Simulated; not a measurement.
# Se2Lu2, r2SCAN: a self-consistent calculation at fixed positions

Program: an electronic-structure code (development build), plane waves with its own PAW datasets. The cell is strained, with displaced atoms. It was generated, and needn't be a real material.

## Input

Lengths are in Å, energies in eV and positions fractional. Keys for the starting density, mixing and convergence are left out.

```yaml
crystal:
  lattice:
    - [-2.761618, 0.006521, 2.754762]
    - [2.786116, 0.002286, 2.77926]
    - [-0.004236, 5.559998, 0.008807]
  atoms:
    - { symbol: Se, position: [0.969022, 0.990647, 0.501618] }
    - { symbol: Se, position: [0.511278, 0.509102, 0.995296] }
    - { symbol: Lu, position: [0.021361, 0.973366, 0.016485] }
    - { symbol: Lu, position: [0.54246, 0.467414, 0.515855] }
kpoints:
  mp_grid: { grid: [5, 5, 3], shift: [0.0, 0.5, 0.0] }
magnetization:
  spin_polarized: false
scf:
  occupations: { method: methfessel_paxton, width: 0.0273 }
  lower_state_search: "off"
hamiltonian:
  pseudopotentials: { kind: paw }
  xc: r2scan
basis:
  ecutwfc: 500
```

## Result

- Free energy: -40450.0799 eV per cell, -10112.5200 eV per atom (its zero depends on the PAW datasets)
- Energy extrapolated to zero smearing: -40450.0798 eV per cell
- Valence electrons: 82
- k-points at the start of the run: 38
- Spin: not polarised

Electrons near each atom are the smooth valence density's integral over a sphere (radii in Å: Se 1.40, Lu 1.40). The spheres may overlap, only waves up to 11 Å⁻¹ are summed, and the values aren't ionic charges.

| Atom | Electrons |
|---|---|
| Se 1 | 15.42 |
| Se 2 | 15.38 |
| Lu 3 | 22.99 |
| Lu 4 | 23.05 |

Long-wave Fourier components of the smooth valence density, as its integral over the cell times exp(-iG·r), in electrons:

| h k l | d, Å | Re | Im |
|---|---|---|---|
| 0 0 1 | 5.560 | -0.02 | 0.48 |
| 0 1 0 | 3.935 | 0.14 | 0.75 |
| 1 0 0 | 3.901 | 0.29 | 5.91 |
| 0 1 1 | 3.214 | 12.8 | 2.79 |
| 0 1 -1 | 3.210 | 11.5 | 10.4 |
| 1 0 1 | 3.198 | 11.4 | -12.3 |
| 1 0 -1 | 3.188 | 12.9 | -4.71 |
| 0 0 2 | 2.780 | 52.9 | -6.24 |
| 1 -1 0 | 2.774 | 50.8 | -11.1 |
| 1 1 0 | 2.767 | 52.9 | 0.79 |
| 1 -1 1 | 2.484 | 1.26 | 1.19 |
| 1 -1 -1 | 2.481 | 0.83 | 0.73 |
| 1 1 1 | 2.480 | 0.38 | -1.83 |
| 1 1 -1 | 2.474 | 0.06 | -2.47 |

This state isn't known to be the ground state.
